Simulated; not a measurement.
# Tb2Se2, a composed functional: a self-consistent calculation at fixed positions

Program: an electronic-structure code (development build), plane waves with its own PAW datasets. The cell is a known structure type with other elements put in, at an estimated volume. It was generated, and needn't be a real material.

## Input

Lengths are in Å, energies in eV and positions fractional. Keys for the starting density, mixing and convergence are left out.

```yaml
crystal:
  lattice:
    - [0.0, 2.836435, 2.836435]
    - [2.836435, 0.0, 2.836435]
    - [5.67287, 5.67287, 0.0]
  atoms:
    - { symbol: Tb, position: [0.0, 0.0, 0.0], spin: 6.0 }
    - { symbol: Tb, position: [0.0, 0.0, 0.5], spin: -6.0 }
    - { symbol: Se, position: [0.5, 0.5, 0.25] }
    - { symbol: Se, position: [0.5, 0.5, 0.75] }
kpoints:
  mp_grid: { grid: [6, 6, 3], shift: [0.0, 0.0, 0.0] }
magnetization:
  spin_polarized: true
scf:
  occupations: { method: methfessel_paxton, width: 0.2267 }
hamiltonian:
  pseudopotentials: { kind: paw }
  xc: { exchange: r2scan, correlation: pbesol }
basis:
  ecutwfc: 500
```

## Result

- Free energy: -30912.3666 eV per cell, -7728.0917 eV per atom (its zero depends on the PAW datasets)
- Energy extrapolated to zero smearing: -30912.3721 eV per cell
- Valence electrons: 70
- k-points at the start of the run: 16
- Spin: collinear
- Total spin moment of the cell: about 0.0 μB

Electrons near each atom are the smooth valence density's integral over a sphere (radii in Å: Tb 1.40, Se 1.40). The spheres may overlap, only waves up to 11 Å⁻¹ are summed, and the values aren't ionic charges. The spin moments are the program's own, from other spheres that don't overlap.

| Atom | Electrons | Spin moment, μB |
|---|---|---|
| Tb 1 | 16.83 | 5.88 |
| Tb 2 | 16.83 | -5.88 |
| Se 3 | 15.32 | 0.00 |
| Se 4 | 15.32 | 0.00 |

Long-wave Fourier components of the smooth valence density, as its integral over the cell times exp(-iG·r), in electrons:

| h k l | d, Å | Re | Im |
|---|---|---|---|
| 0 0 2 | 3.275 | 1.49 | 0.00 |
| 0 1 0 | 3.275 | 1.48 | 0.00 |
| 1 0 0 | 3.275 | 1.48 | 0.00 |
| 1 1 2 | 3.275 | 1.48 | 0.00 |
| 0 1 2 | 2.836 | 43.1 | 0.00 |
| 1 0 2 | 2.836 | 43.1 | 0.00 |
| 1 1 0 | 2.836 | 43.1 | 0.00 |
| 0 1 -2 | 2.006 | 30.9 | 0.00 |
| 1 0 -2 | 2.006 | 30.9 | 0.00 |
| 1 1 4 | 2.006 | 30.9 | 0.00 |
| 1 2 2 | 2.006 | 30.9 | 0.00 |
| 1 -1 0 | 2.006 | 30.9 | 0.00 |
| 2 1 2 | 2.006 | 30.9 | 0.00 |
| 0 1 4 | 1.710 | -0.98 | 0.00 |

This state isn't known to be the ground state. An open f shell has many self-consistent states, and a run often ends in a higher one.
